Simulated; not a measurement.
# Rb3F5Tl, a composed functional: a self-consistent calculation at fixed positions

Program: an electronic-structure code (development build), plane waves with its own PAW datasets. The cell is a crystal's, with a point defect. It was generated, and needn't be a real material.

## Input

Lengths are in Å, energies in eV and positions fractional. Keys for the starting density, mixing and convergence are left out.

```yaml
crystal:
  lattice:
    - [-0.204533, 6.533407, -0.039725]
    - [6.489012, -0.204533, 0.138705]
    - [3.042087, 3.19312, -4.409062]
  atoms:
    - { symbol: Rb, position: [0.520219, 0.494656, 0.979814] }
    - { symbol: F, position: [0.22913, 0.201685, 0.553694] }
    - { symbol: F, position: [0.783255, 0.764261, 0.446578] }
    - { symbol: Rb, position: [0.753312, 0.242735, 0.492777] }
    - { symbol: Rb, position: [0.232989, 0.738367, 0.510102] }
    - { symbol: F, position: [0.288016, 0.02221, 0.996837] }
    - { symbol: F, position: [0.017541, 0.720117, 0.001177] }
    - { symbol: F, position: [0.698135, 0.024, 0.983214] }
    - { symbol: Tl, position: [0.01427, 0.00361, 0.978533] }
kpoints:
  mp_grid: { grid: [4, 4, 4], shift: [0.0, 0.5, 0.5] }
magnetization:
  spin_polarized: false
scf:
  occupations: { method: gaussian, width: 0.0237 }
  lower_state_search: "off"
hamiltonian:
  pseudopotentials: { kind: paw }
  xc: { exchange: { pbe: 0.17, rpbe: 0.83 }, correlation: pbesol }
total_charge: 2
basis:
  ecutwfc: 420
```

## Result

- Free energy: -25380.7538 eV per cell, -2820.0838 eV per atom (its zero depends on the PAW datasets)
- Energy extrapolated to zero smearing: -25380.7536 eV per cell
- Valence electrons: 73
- k-points at the start of the run: 32
- Spin: not polarised

Electrons near each atom are the smooth valence density's integral over a sphere (radii in Å: Rb 1.40, F 0.96, Tl 1.40). The spheres may overlap, only waves up to 11 Å⁻¹ are summed, and the values aren't ionic charges.

| Atom | Electrons |
|---|---|
| Rb 1 | 7.45 |
| F 2 | 6.71 |
| F 3 | 6.63 |
| Rb 4 | 7.45 |
| Rb 5 | 7.45 |
| F 6 | 6.73 |
| F 7 | 6.86 |
| F 8 | 6.63 |
| Tl 9 | 12.33 |

Long-wave Fourier components of the smooth valence density, as its integral over the cell times exp(-iG·r), in electrons:

| h k l | d, Å | Re | Im |
|---|---|---|---|
| 0 1 0 | 5.349 | 17.4 | 4.47 |
| 1 0 1 | 5.290 | 7.71 | -0.86 |
| 1 0 0 | 5.237 | 9.26 | -0.93 |
| 0 1 1 | 5.133 | 16.4 | 5.63 |
| 1 -1 0 | 4.746 | 10.3 | -10.2 |
| 1 1 1 | 4.459 | 11.3 | 6.69 |
| 0 0 1 | 4.455 | 9.95 | 2.82 |
| 1 -1 1 | 3.314 | 5.57 | -4.79 |
| 2 0 1 | 3.262 | 28.9 | -3.78 |
| 0 2 1 | 3.237 | 37.7 | 0.18 |
| 1 1 0 | 3.188 | 6.59 | 5.01 |
| 1 -1 -1 | 3.186 | 5.38 | -7.03 |
| 1 1 2 | 3.116 | 5.15 | 7.40 |
| 1 -2 0 | 2.860 | -3.02 | 1.55 |

This state isn't known to be the ground state.
